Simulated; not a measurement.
# MoK2RbF6, a composed functional: a self-consistent calculation at fixed positions

Program: an electronic-structure code (development build), plane waves with its own PAW datasets. The cell is a crystal's, with a point defect. It was generated, and needn't be a real material.

## Input

Lengths are in Å, energies in eV and positions fractional. Keys for the starting density, mixing and convergence are left out.

```yaml
crystal:
  lattice:
    - [0.0575, 4.515127, 4.513282]
    - [4.347096, 0.117257, 4.453525]
    - [4.452583, 4.560858, 0.01177]
  atoms:
    - { symbol: Mo, position: [0.038803, 0.992896, 0.021581] }
    - { symbol: K, position: [0.502473, 0.495292, 0.523238] }
    - { symbol: K, position: [0.255423, 0.234616, 0.231073] }
    - { symbol: Rb, position: [0.765206, 0.770827, 0.75178] }
    - { symbol: F, position: [0.799539, 0.24332, 0.232849] }
    - { symbol: F, position: [0.210419, 0.8048, 0.224859] }
    - { symbol: F, position: [0.229756, 0.806722, 0.774856] }
    - { symbol: F, position: [0.756701, 0.229932, 0.795997] }
    - { symbol: F, position: [0.273717, 0.18885, 0.765713] }
    - { symbol: F, position: [0.78656, 0.788438, 0.23529] }
kpoints:
  mp_grid: { grid: [4, 4, 4], shift: [0.0, 0.0, 0.5] }
magnetization:
  spin_polarized: false
scf:
  occupations: { method: fermi_dirac }
  lower_state_search: "off"
hamiltonian:
  pseudopotentials: { kind: paw }
  xc: { exchange: r2scan, correlation: pbe }
basis:
  ecutwfc: 500
```

## Result

- Free energy: -16195.8725 eV per cell, -1619.5873 eV per atom (its zero depends on the PAW datasets)
- Energy extrapolated to zero smearing: -16195.7301 eV per cell
- Valence electrons: 83
- k-points at the start of the run: 32
- Spin: not polarised

Electrons near each atom are the smooth valence density's integral over a sphere (radii in Å: Mo 1.40, K 1.40, Rb 1.40, F 0.96). The spheres may overlap, only waves up to 11 Å⁻¹ are summed, and the values aren't ionic charges.

| Atom | Electrons |
|---|---|
| Mo 1 | 13.87 |
| K 2 | 7.97 |
| K 3 | 7.79 |
| Rb 4 | 7.46 |
| F 5 | 6.79 |
| F 6 | 6.96 |
| F 7 | 6.81 |
| F 8 | 6.74 |
| F 9 | 6.81 |
| F 10 | 6.77 |

Long-wave Fourier components of the smooth valence density, as its integral over the cell times exp(-iG·r), in electrons:

| h k l | d, Å | Re | Im |
|---|---|---|---|
| 1 1 1 | 5.200 | 7.04 | -2.96 |
| 0 0 1 | 5.183 | 10.7 | -0.95 |
| 1 0 0 | 5.110 | 9.18 | -2.90 |
| 0 1 0 | 5.020 | 15.0 | -0.80 |
| 1 1 0 | 4.477 | 17.4 | -2.80 |
| 1 0 1 | 4.477 | 17.1 | -9.19 |
| 0 1 1 | 4.369 | 17.5 | -1.45 |
| 2 1 1 | 3.192 | 10.8 | -7.00 |
| 1 1 2 | 3.186 | 11.9 | -1.40 |
| 1 0 -1 | 3.144 | 12.3 | 3.40 |
| 0 1 -1 | 3.140 | 13.4 | -0.15 |
| 1 2 1 | 3.109 | 13.5 | 0.06 |
| 1 -1 0 | 3.070 | 12.1 | -8.65 |
| 2 1 2 | 2.731 | 0.56 | -5.04 |

This state isn't known to be the ground state.
